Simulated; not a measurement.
# Nb4Ni4Ge4, PBE: a self-consistent calculation at fixed positions

Program: an electronic-structure code (development build), plane waves with its own PAW datasets. The cell is strained, with displaced atoms. It was generated, and needn't be a real material.

## Input

Lengths are in Å, energies in eV and positions fractional. Keys for the starting density, mixing and convergence are left out.

```yaml
crystal:
  lattice:
    - [6.34986, -0.022405, -0.048811]
    - [-0.013379, 3.801836, -0.033481]
    - [-0.055819, -0.064119, 7.267846]
  atoms:
    - { symbol: Nb, position: [0.033055, 0.230423, 0.677705] }
    - { symbol: Nb, position: [0.467428, 0.749225, 0.199587] }
    - { symbol: Nb, position: [0.509973, 0.243075, 0.813695] }
    - { symbol: Nb, position: [0.992046, 0.776028, 0.295617] }
    - { symbol: Ni, position: [0.147275, 0.257184, 0.074372] }
    - { symbol: Ni, position: [0.315154, 0.731572, 0.576843] }
    - { symbol: Ni, position: [0.644693, 0.290364, 0.457605] }
    - { symbol: Ni, position: [0.835773, 0.794647, 0.94873] }
    - { symbol: Ge, position: [0.278853, 0.268354, 0.367262] }
    - { symbol: Ge, position: [0.210879, 0.748535, 0.892642] }
    - { symbol: Ge, position: [0.790702, 0.255627, 0.112856] }
    - { symbol: Ge, position: [0.742038, 0.712993, 0.62756] }
kpoints:
  mp_grid: { grid: [3, 5, 3], shift: [0.0, 0.5, 0.5] }
magnetization:
  spin_polarized: false
scf:
  occupations: { method: fermi_dirac }
  lower_state_search: "off"
hamiltonian:
  pseudopotentials: { kind: paw }
  xc: pbe
basis:
  ecutwfc: 420
```

## Result

- Free energy: -58752.2135 eV per cell, -4896.0178 eV per atom (its zero depends on the PAW datasets)
- Energy extrapolated to zero smearing: -58752.0814 eV per cell
- Valence electrons: 180
- k-points at the start of the run: 23
- Spin: not polarised

Electrons near each atom are the smooth valence density's integral over a sphere (radii in Å: Nb 1.40, Ni 1.38, Ge 1.40). The spheres may overlap, only waves up to 11 Å⁻¹ are summed, and the values aren't ionic charges.

| Atom | Electrons |
|---|---|
| Nb 1 | 11.34 |
| Nb 2 | 11.30 |
| Nb 3 | 11.22 |
| Nb 4 | 11.42 |
| Ni 5 | 18.20 |
| Ni 6 | 17.93 |
| Ni 7 | 18.03 |
| Ni 8 | 18.15 |
| Ge 9 | 13.68 |
| Ge 10 | 13.52 |
| Ge 11 | 13.65 |
| Ge 12 | 13.55 |

Long-wave Fourier components of the smooth valence density, as the integral over the cell of the density times exp(-iG·r), in electrons:

| h k l | d, Å | Re | Im |
|---|---|---|---|
| 0 0 1 | 7.266 | 1.84 | -0.53 |
| 1 0 0 | 6.349 | 5.09 | -4.29 |
| 1 0 -1 | 4.818 | 26.7 | 3.91 |
| 1 0 1 | 4.745 | 21.4 | 0.36 |
| 0 1 0 | 3.801 | -3.53 | -0.46 |
| 0 0 2 | 3.633 | 20.2 | -8.88 |
| 0 1 -1 | 3.393 | 30.4 | 0.74 |
| 0 1 1 | 3.344 | -11.2 | 2.90 |
| 1 -1 0 | 3.272 | 5.84 | -1.73 |
| 1 1 0 | 3.251 | 7.23 | 3.79 |
| 1 0 -2 | 3.175 | -2.30 | 13.0 |
| 2 0 0 | 3.175 | -33.0 | -1.97 |
| 1 0 2 | 3.133 | 5.37 | 0.38 |
| 1 1 -1 | 2.993 | -12.3 | -0.11 |

This state isn't known to be the ground state. Spin polarisation was switched off, and a magnetic state may lie much lower.
